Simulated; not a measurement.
# Zn2Th, r2SCAN: a self-consistent calculation at fixed positions

Program: an electronic-structure code (development build), plane waves with its own PAW datasets. The cell is strained, with displaced atoms. It was generated, and needn't be a real material.

## Input

Lengths are in Å, energies in eV and positions fractional. Keys for the starting density, mixing and convergence are left out.

```yaml
crystal:
  lattice:
    - [4.551512, 0.001633, 0.04299]
    - [-2.274342, 3.905415, 0.045259]
    - [0.035543, 0.063728, 3.79612]
  atoms:
    - { symbol: Zn, position: [0.408346, 0.721367, 0.514798] }
    - { symbol: Zn, position: [0.611913, 0.314666, 0.460716] }
    - { symbol: Th, position: [0.979616, 0.046424, 0.013212] }
kpoints:
  mp_grid: { grid: [5, 5, 5], shift: [0.5, 0.5, 0.5] }
magnetization:
  spin_polarized: false
scf:
  occupations: { method: fermi_dirac }
  lower_state_search: "off"
hamiltonian:
  pseudopotentials: { kind: paw }
  xc: r2scan
basis:
  ecutwfc: 500
```

## Result

- Free energy: -19896.2590 eV per cell, -6632.0863 eV per atom (its zero depends on the PAW datasets)
- Energy extrapolated to zero smearing: -19896.2154 eV per cell
- Valence electrons: 36
- k-points at the start of the run: 63
- Spin: not polarised

Electrons near each atom are the smooth valence density's integral over a sphere (radii in Å: Zn 1.40, Th 1.40). The spheres may overlap, only waves up to 11 Å⁻¹ are summed, and the values aren't ionic charges.

| Atom | Electrons |
|---|---|
| Zn 1 | 11.49 |
| Zn 2 | 11.46 |
| Th 3 | 8.46 |

Long-wave Fourier components of the smooth valence density, as the integral over the cell of the density times exp(-iG·r), in electrons:

| h k l | d, Å | Re | Im |
|---|---|---|---|
| 1 0 0 | 3.932 | -9.61 | 1.77 |
| 1 -1 0 | 3.932 | -1.17 | 2.11 |
| 0 1 0 | 3.905 | 0.07 | -1.06 |
| 0 0 1 | 3.794 | -13.1 | -1.93 |
| 1 0 1 | 2.777 | 17.5 | 0.31 |
| 0 1 1 | 2.768 | 4.81 | -1.19 |
| 1 -1 -1 | 2.731 | 10.5 | 1.17 |
| 1 -1 1 | 2.729 | 5.57 | 1.31 |
| 1 0 -1 | 2.686 | 13.6 | -0.96 |
| 0 1 -1 | 2.676 | 9.68 | -1.89 |
| 2 -1 0 | 2.276 | 13.2 | 0.78 |
| 1 1 0 | 2.260 | 12.7 | -2.23 |
| 1 -2 0 | 2.259 | 15.1 | 3.44 |
| 1 1 1 | 1.975 | -7.60 | 0.60 |

This state isn't known to be the ground state.
